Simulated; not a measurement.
# Bi2Cu2Br2S4, r2SCAN +U: a self-consistent calculation at fixed positions

Program: an electronic-structure code (development build), plane waves with its own PAW datasets. The cell is a known structure type with other elements put in, at an estimated volume. It was generated, and needn't be a real material.

## Input

Lengths are in Å, energies in eV and positions fractional. Keys for the starting density, mixing and convergence are left out.

```yaml
crystal:
  lattice:
    - [0.0, 3.914064, 0.0]
    - [6.33011, -1.957032, 0.0]
    - [0.174601, 0.0, -9.348417]
  atoms:
    - { symbol: Bi, position: [0.28313, 0.56626, 0.30409] }
    - { symbol: Bi, position: [0.71687, 0.43374, 0.69591] }
    - { symbol: Cu, position: [0.0, 0.0, 0.5] }
    - { symbol: Cu, position: [0.0, 0.0, 0.0] }
    - { symbol: Br, position: [0.63792, 0.27584, 0.0724] }
    - { symbol: Br, position: [0.36208, 0.72416, 0.9276] }
    - { symbol: S, position: [0.9196, 0.8392, 0.2559] }
    - { symbol: S, position: [0.0804, 0.1608, 0.7441] }
    - { symbol: S, position: [0.3567, 0.7134, 0.5534] }
    - { symbol: S, position: [0.6433, 0.2866, 0.4466] }
kpoints:
  mp_grid: { grid: [5, 3, 2], shift: [0.5, 0.5, 0.5] }
magnetization:
  spin_polarized: true
scf:
  occupations: { method: fermi_dirac, width: 0.0197 }
hamiltonian:
  pseudopotentials: { kind: paw }
  xc: r2scan
  hubbard:
    projectors: all-electron-ortho-atomic
    sites:
      - { species: Cu, l: d, u_eff: 2.24 }
      - { species: S, l: p, u_eff: 0.0 }
    v: [{ species: [Cu, S], l: [d, p], v: 1.06, r_cut: 3.02 }]
basis:
  ecutwfc: 500
```

## Result

- Free energy: -47296.2665 eV per cell, -4729.6266 eV per atom (its zero depends on the PAW datasets)
- Energy extrapolated to zero smearing: -47296.2663 eV per cell
- Valence electrons: 106
- k-points at the start of the run: 15
- Spin: collinear
- Total spin moment of the cell: about 0.0 μB

Electrons near each atom are the smooth valence density's integral over a sphere (radii in Å: Bi 1.40, Cu 1.40, Br 1.40, S 1.32). The spheres may overlap, only waves up to 11 Å⁻¹ are summed, and the values aren't ionic charges. The spin moments are the program's own, from other spheres that don't overlap.

| Atom | Electrons | Spin moment, μB |
|---|---|---|
| Bi 1 | 12.71 | 0.00 |
| Bi 2 | 12.71 | 0.00 |
| Cu 3 | 18.09 | -0.38 |
| Cu 4 | 18.03 | 0.42 |
| Br 5 | 6.08 | 0.05 |
| Br 6 | 6.08 | 0.05 |
| S 7 | 5.29 | 0.00 |
| S 8 | 5.29 | 0.00 |
| S 9 | 5.31 | -0.06 |
| S 10 | 5.31 | -0.06 |

Long-wave Fourier components of the smooth valence density, as its integral over the cell times exp(-iG·r), in electrons:

| h k l | d, Å | Re | Im |
|---|---|---|---|
| 0 0 1 | 9.348 | -8.46 | 0.00 |
| 0 1 0 | 6.329 | 13.5 | 0.00 |
| 0 1 1 | 5.287 | 16.4 | 0.00 |
| 0 1 -1 | 5.196 | -1.70 | 0.00 |
| 0 0 2 | 4.674 | 20.6 | 0.00 |
| 0 1 2 | 3.794 | 32.0 | 0.00 |
| 1 0 0 | 3.739 | 24.1 | 0.00 |
| 1 -1 0 | 3.739 | 24.1 | 0.00 |
| 0 1 -2 | 3.727 | 46.3 | 0.00 |
| 1 0 1 | 3.478 | -8.76 | 0.00 |
| 1 -1 -1 | 3.478 | -8.76 | 0.00 |
| 1 0 -1 | 3.465 | 9.90 | 0.00 |
| 1 -1 1 | 3.465 | 9.90 | 0.00 |
| 0 2 0 | 3.164 | 27.2 | 0.00 |

This state isn't known to be the ground state.
